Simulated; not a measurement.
# AuF6SrCl, PBE0: a self-consistent calculation at fixed positions

Program: an electronic-structure code (development build), plane waves with its own PAW datasets. The cell is a crystal's, with a point defect. It was generated, and needn't be a real material.

## Input

Lengths are in Å, energies in eV and positions fractional. Keys for the starting density, mixing and convergence are left out.

```yaml
crystal:
  lattice:
    - [5.77269, 0.043543, -0.012196]
    - [-2.848635, 4.944579, 0.041022]
    - [-2.885242, 1.671594, 5.579705]
  atoms:
    - { symbol: Au, position: [0.01555, 0.989497, 0.996859] }
    - { symbol: F, position: [0.235122, 0.08645, 0.799468] }
    - { symbol: F, position: [0.892772, 0.340837, 0.787443] }
    - { symbol: F, position: [0.63864, 0.762731, 0.791184] }
    - { symbol: F, position: [0.764256, 0.901811, 0.21013] }
    - { symbol: F, position: [0.085218, 0.635659, 0.19529] }
    - { symbol: F, position: [0.36458, 0.255207, 0.199893] }
    - { symbol: Sr, position: [0.507183, 0.507222, 0.494592] }
    - { symbol: Cl, position: [0.266034, 0.722945, 0.844165] }
kpoints:
  mp_grid: { grid: [2, 2, 2], shift: [0, 0, 0] }
magnetization:
  spin_polarized: false
scf:
  occupations: { method: fermi_dirac }
hamiltonian:
  pseudopotentials: { kind: paw }
  xc: pbe0
total_charge: -2
basis:
  ecutwfc: 420
```

## Result

The hybrid ran on the mesh above. Its free energy and density were then corrected to a 4×4×3 mesh, by adding the change that a PBE run showed between the two meshes.

- Free energy: -22611.7713 eV per cell, -2512.4190 eV per atom (its zero depends on the PAW datasets)
- Valence electrons: 80
- k-points at the start of the run: 8
- Spin: not polarised

Electrons near each atom are the smooth valence density's integral over a sphere (radii in Å: Au 1.40, F 0.96, Sr 1.40, Cl 1.28). The spheres may overlap, only waves up to 11 Å⁻¹ are summed, and the values aren't ionic charges.

| Atom | Electrons |
|---|---|
| Au 1 | 18.24 |
| F 2 | 6.80 |
| F 3 | 6.77 |
| F 4 | 6.80 |
| F 5 | 6.74 |
| F 6 | 6.79 |
| F 7 | 6.77 |
| Sr 8 | 8.01 |
| Cl 9 | 6.34 |

Long-wave Fourier components of the smooth valence density, as its integral over the cell times exp(-iG·r), in electrons:

| h k l | d, Å | Re | Im |
|---|---|---|---|
| 0 0 1 | 5.561 | 23.3 | 5.05 |
| 1 0 0 | 4.815 | 11.1 | -5.69 |
| 1 -1 -1 | 4.766 | 10.5 | 2.96 |
| 0 1 0 | 4.741 | 10.8 | 6.56 |
| 1 0 -1 | 4.297 | 21.5 | -5.08 |
| 0 1 1 | 4.293 | 21.0 | 4.54 |
| 1 -1 0 | 4.242 | 21.0 | -0.79 |
| 1 0 1 | 3.214 | 17.3 | -4.33 |
| 1 -1 -2 | 3.209 | 16.5 | -1.35 |
| 0 1 -1 | 3.172 | 16.9 | 1.44 |
| 1 1 0 | 2.891 | 5.23 | -0.08 |
| 2 -1 -1 | 2.886 | 1.67 | -2.91 |
| 1 -2 -1 | 2.853 | 4.03 | -1.22 |
| 0 1 2 | 2.788 | 3.32 | 1.27 |

This state isn't known to be the ground state.
